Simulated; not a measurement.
# B5Cd3Ca2, RPBE: a self-consistent calculation at fixed positions

Program: an electronic-structure code (development build), plane waves with its own PAW datasets. The cell is a known structure type with other elements put in, at an estimated volume. It was generated, and needn't be a real material.

## Input

Lengths are in Å, energies in eV and positions fractional. Keys for the starting density, mixing and convergence are left out.

```yaml
crystal:
  lattice:
    - [0.0, 4.457322, 0.0]
    - [0.624847, -2.228661, 5.691402]
    - [7.28862, -2.228661, 0.0]
  atoms:
    - { symbol: B, position: [0.39, 0.99, 0.29] }
    - { symbol: B, position: [0.11, 0.01, 0.71] }
    - { symbol: B, position: [0.487, 0.0, 0.894] }
    - { symbol: B, position: [0.593, 0.0, 0.106] }
    - { symbol: B, position: [0.69, 0.5, 0.5] }
    - { symbol: Cd, position: [0.8694, 0.8659, 0.4025] }
    - { symbol: Cd, position: [0.601, 0.1341, 0.5975] }
    - { symbol: Cd, position: [0.0, 0.0, 0.0] }
    - { symbol: Ca, position: [0.0541, 0.4424, 0.2398] }
    - { symbol: Ca, position: [0.3719, 0.5576, 0.7602] }
kpoints:
  mp_grid: { grid: [5, 3, 3], shift: [0.0, 0.0, 0.0] }
magnetization:
  spin_polarized: false
scf:
  occupations: { method: fermi_dirac, width: 0.0231 }
  lower_state_search: "off"
hamiltonian:
  pseudopotentials: { kind: paw }
  xc: rpbe
basis:
  ecutwfc: 420
```

## Result

- Free energy: -29208.0628 eV per cell, -2920.8063 eV per atom (its zero depends on the PAW datasets)
- Energy extrapolated to zero smearing: -29208.0561 eV per cell
- Valence electrons: 95
- k-points at the start of the run: 23
- Spin: not polarised

Electrons near each atom are the smooth valence density's integral over a sphere (radii in Å: B 1.15, Cd 1.40, Ca 1.40). The spheres may overlap, only waves up to 11 Å⁻¹ are summed, and the values aren't ionic charges.

| Atom | Electrons |
|---|---|
| B 1 | 2.57 |
| B 2 | 2.57 |
| B 3 | 3.11 |
| B 4 | 3.11 |
| B 5 | 2.55 |
| Cd 6 | 19.01 |
| Cd 7 | 19.01 |
| Cd 8 | 19.05 |
| Ca 9 | 8.34 |
| Ca 10 | 8.34 |

Long-wave Fourier components of the smooth valence density, as its integral over the cell times exp(-iG·r), in electrons:

| h k l | d, Å | Re | Im |
|---|---|---|---|
| 0 0 1 | 7.245 | -10.6 | 0.00 |
| 0 1 0 | 5.691 | 33.3 | 0.00 |
| 0 1 1 | 4.734 | 11.8 | 0.00 |
| 0 1 -1 | 4.256 | -6.88 | 0.00 |
| 1 0 0 | 4.033 | 11.1 | 14.0 |
| 1 -1 -1 | 4.033 | 11.1 | 14.0 |
| 1 0 -1 | 3.949 | 10.6 | 3.80 |
| 1 -1 0 | 3.949 | 10.6 | 3.81 |
| 0 0 2 | 3.623 | 11.9 | 0.01 |
| 0 1 2 | 3.219 | 7.47 | 0.00 |
| 1 0 1 | 3.212 | 17.8 | -35.3 |
| 1 -1 -2 | 3.212 | 17.8 | -35.3 |
| 1 0 -2 | 3.088 | 11.0 | -1.50 |
| 1 -1 1 | 3.088 | 11.0 | -1.50 |

This state isn't known to be the ground state.
